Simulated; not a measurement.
# Cl6K2Ti, a composed functional: a self-consistent calculation at fixed positions

Program: an electronic-structure code (development build), plane waves with its own PAW datasets. The cell is strained, with displaced atoms. It was generated, and needn't be a real material.

## Input

Lengths are in Å, energies in eV and positions fractional. Keys for the starting density, mixing and convergence are left out.

```yaml
crystal:
  lattice:
    - [0.05425, 5.112893, 4.942412]
    - [4.946958, 0.070156, 4.926506]
    - [4.959975, 5.110004, 0.057139]
  atoms:
    - { symbol: Cl, position: [0.752649, 0.255244, 0.24146] }
    - { symbol: Cl, position: [0.234435, 0.756183, 0.239674] }
    - { symbol: Cl, position: [0.239884, 0.767655, 0.742346] }
    - { symbol: Cl, position: [0.765326, 0.24704, 0.758834] }
    - { symbol: Cl, position: [0.230658, 0.240101, 0.76523] }
    - { symbol: Cl, position: [0.765976, 0.764446, 0.230595] }
    - { symbol: K, position: [0.244962, 0.238016, 0.259521] }
    - { symbol: K, position: [0.754574, 0.75187, 0.740964] }
    - { symbol: Ti, position: [0.997868, 0.991095, 0.013267] }
kpoints:
  mp_grid: { grid: [3, 3, 3], shift: [0.0, 0.0, 0.0] }
magnetization:
  spin_polarized: false
scf:
  occupations: { method: fermi_dirac }
  lower_state_search: "off"
hamiltonian:
  pseudopotentials: { kind: paw }
  xc: { exchange: rpbe, correlation: lda }
basis:
  ecutwfc: 420
```

## Result

- Free energy: -12277.7119 eV per cell, -1364.1902 eV per atom (its zero depends on the PAW datasets)
- Energy extrapolated to zero smearing: -12277.7118 eV per cell
- Valence electrons: 72
- k-points at the start of the run: 14
- Spin: not polarised

Electrons near each atom are the smooth valence density's integral over a sphere (radii in Å: Cl 1.28, K 1.40, Ti 1.40). The spheres may overlap, only waves up to 11 Å⁻¹ are summed, and the values aren't ionic charges.

| Atom | Electrons |
|---|---|
| Cl 1 | 6.25 |
| Cl 2 | 6.27 |
| Cl 3 | 6.25 |
| Cl 4 | 6.26 |
| Cl 5 | 6.27 |
| Cl 6 | 6.29 |
| K 7 | 7.79 |
| K 8 | 7.79 |
| Ti 9 | 10.93 |

Long-wave Fourier components of the smooth valence density, as its integral over the cell times exp(-iG·r), in electrons:

| h k l | d, Å | Re | Im |
|---|---|---|---|
| 1 1 1 | 5.806 | 12.2 | -0.13 |
| 1 0 0 | 5.722 | 13.3 | 0.15 |
| 0 0 1 | 5.717 | 11.1 | -0.69 |
| 0 1 0 | 5.699 | 12.3 | 0.43 |
| 1 0 1 | 5.076 | 6.89 | 0.36 |
| 0 1 1 | 4.926 | 6.67 | -0.53 |
| 1 1 0 | 4.905 | 6.93 | -0.40 |
| 1 1 2 | 3.559 | 10.8 | -0.72 |
| 2 1 1 | 3.553 | 11.2 | 0.47 |
| 1 -1 0 | 3.511 | 10.8 | -1.40 |
| 0 1 -1 | 3.502 | 10.7 | 0.81 |
| 1 2 1 | 3.490 | 10.8 | 1.58 |
| 1 0 -1 | 3.462 | 10.8 | 1.03 |
| 2 1 2 | 3.069 | 5.34 | -0.63 |

This state isn't known to be the ground state.
